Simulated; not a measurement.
# Li2Sn6Pd2, PBE: a self-consistent calculation at fixed positions

Program: an electronic-structure code (development build), plane waves with its own PAW datasets. The cell is a known structure type with other elements put in, at an estimated volume. It was generated, and needn't be a real material.

## Input

Lengths are in Å, energies in eV and positions fractional. Keys for the starting density, mixing and convergence are left out.

```yaml
crystal:
  lattice:
    - [0.0, 4.70236398, 0.0]
    - [9.40472796, 0.0, 0.0]
    - [2.3511825, 2.3511825, -5.97782319]
  atoms:
    - { symbol: Li, position: [0.626, 0.313, 0.748] }
    - { symbol: Li, position: [0.626, 0.813, 0.748] }
    - { symbol: Sn, position: [0.752, 0.126, 0.496] }
    - { symbol: Sn, position: [0.752, 0.626, 0.496] }
    - { symbol: Sn, position: [0.252, 0.376, 0.496] }
    - { symbol: Sn, position: [0.252, 0.876, 0.496] }
    - { symbol: Pd, position: [0.0, 0.0, 0.0], spin: 1.0 }
    - { symbol: Pd, position: [0.0, 0.5, 0.0], spin: 1.0 }
    - { symbol: Sn, position: [0.391, 0.1955, 0.218] }
    - { symbol: Sn, position: [0.391, 0.6955, 0.218] }
kpoints:
  mp_grid: { grid: [4, 2, 3], shift: [0.5, 0.5, 0.5] }
magnetization:
  spin_polarized: true
scf:
  occupations: { method: fermi_dirac }
hamiltonian:
  pseudopotentials: { kind: paw }
  xc: pbe
basis:
  ecutwfc: 420
```

## Result

- Free energy: -50497.0000 eV per cell, -5049.7000 eV per atom (its zero depends on the PAW datasets)
- Energy extrapolated to zero smearing: -50496.9171 eV per cell
- Valence electrons: 126
- k-points at the start of the run: 12
- Spin: collinear, with every site's spin moment under 0.01 μB

Electrons near each atom are the smooth valence density's integral over a sphere (radii in Å: Li 1.40, Sn 1.40, Pd 1.40). The spheres may overlap, only waves up to 11 Å⁻¹ are summed, and the values aren't ionic charges.

| Atom | Electrons |
|---|---|
| Li 1 | 2.71 |
| Li 2 | 2.71 |
| Sn 3 | 12.20 |
| Sn 4 | 12.20 |
| Sn 5 | 12.20 |
| Sn 6 | 12.20 |
| Pd 7 | 16.89 |
| Pd 8 | 16.89 |
| Sn 9 | 12.26 |
| Sn 10 | 12.26 |

Long-wave Fourier components of the smooth valence density, as its integral over the cell times exp(-iG·r), in electrons:

| h k l | d, Å | Re | Im |
|---|---|---|---|
| 0 0 1 | 5.978 | -10.7 | -19.4 |
| 0 2 1 | 4.376 | 9.71 | 10.0 |
| 1 0 1 | 4.376 | 9.71 | 10.0 |
| 1 0 0 | 4.376 | 9.71 | -10.0 |
| 0 2 0 | 4.376 | 9.71 | -10.0 |
| 1 2 1 | 3.325 | 11.4 | 0.00 |
| 1 -2 0 | 3.325 | 11.4 | 0.00 |
| 0 2 2 | 3.040 | 33.9 | 12.1 |
| 1 0 2 | 3.040 | 33.9 | 12.1 |
| 1 0 -1 | 3.040 | 33.9 | -12.1 |
| 0 2 -1 | 3.040 | 33.9 | -12.1 |
| 0 0 2 | 2.989 | 37.3 | -4.85 |
| 1 2 2 | 2.906 | 57.4 | -11.2 |
| 1 -2 -1 | 2.906 | 57.4 | 11.2 |

This state isn't known to be the ground state.
